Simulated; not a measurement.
# Cs3AlF6, PBE: a self-consistent calculation at fixed positions

Program: an electronic-structure code (development build), plane waves with its own PAW datasets. The cell is strained, with displaced atoms. It was generated, and needn't be a real material.

## Input

Lengths are in Å, energies in eV and positions fractional. Keys for the starting density, mixing and convergence are left out.

```yaml
crystal:
  lattice:
    - [0.011839, 4.630691, 4.645863]
    - [4.651006, -0.014877, 4.672579]
    - [4.677673, 4.684074, -0.041544]
  atoms:
    - { symbol: Cs, position: [0.252968, 0.265338, 0.242373] }
    - { symbol: Cs, position: [0.742634, 0.747911, 0.749038] }
    - { symbol: Cs, position: [0.994122, 0.991278, 0.993294] }
    - { symbol: Al, position: [0.488446, 0.507243, 0.511914] }
    - { symbol: F, position: [0.308862, 0.710194, 0.298436] }
    - { symbol: F, position: [0.296651, 0.710031, 0.692855] }
    - { symbol: F, position: [0.696151, 0.307888, 0.688544] }
    - { symbol: F, position: [0.701638, 0.307672, 0.306016] }
    - { symbol: F, position: [0.320346, 0.296129, 0.696562] }
    - { symbol: F, position: [0.702525, 0.695993, 0.297309] }
kpoints:
  mp_grid: { grid: [4, 4, 4], shift: [0.5, 0.5, 0.5] }
magnetization:
  spin_polarized: false
scf:
  occupations: { method: fermi_dirac }
  lower_state_search: "off"
hamiltonian:
  pseudopotentials: { kind: paw }
  xc: pbe
basis:
  ecutwfc: 420
```

## Result

- Free energy: -22414.3503 eV per cell, -2241.4350 eV per atom (its zero depends on the PAW datasets)
- Energy extrapolated to zero smearing: -22414.3503 eV per cell
- Valence electrons: 72
- k-points at the start of the run: 32
- Spin: not polarised

Electrons near each atom are the smooth valence density's integral over a sphere (radii in Å: Cs 1.40, Al 1.40, F 0.96). The spheres may overlap, only waves up to 11 Å⁻¹ are summed, and the values aren't ionic charges.

| Atom | Electrons |
|---|---|
| Cs 1 | 6.68 |
| Cs 2 | 6.68 |
| Cs 3 | 6.74 |
| Al 4 | 4.45 |
| F 5 | 6.74 |
| F 6 | 6.76 |
| F 7 | 6.76 |
| F 8 | 6.73 |
| F 9 | 6.76 |
| F 10 | 6.73 |

Long-wave Fourier components of the smooth valence density, as its integral over the cell times exp(-iG·r), in electrons:

| h k l | d, Å | Re | Im |
|---|---|---|---|
| 0 0 1 | 5.436 | -8.41 | 0.03 |
| 0 1 0 | 5.395 | -8.21 | 0.76 |
| 1 1 1 | 5.373 | -9.25 | 1.37 |
| 1 0 0 | 5.354 | -9.11 | 0.57 |
| 1 1 0 | 4.680 | 11.7 | -0.28 |
| 1 0 1 | 4.664 | 11.8 | -0.83 |
| 0 1 1 | 4.658 | 11.5 | 1.45 |
| 0 1 -1 | 3.328 | 4.39 | -0.27 |
| 1 1 2 | 3.310 | 5.53 | 0.96 |
| 1 0 -1 | 3.307 | 4.72 | 0.10 |
| 1 2 1 | 3.296 | 4.59 | 0.26 |
| 1 -1 0 | 3.283 | 4.02 | -1.70 |
| 2 1 1 | 3.280 | 5.60 | 1.48 |
| 1 1 -1 | 2.836 | 4.06 | 0.07 |

This state isn't known to be the ground state.
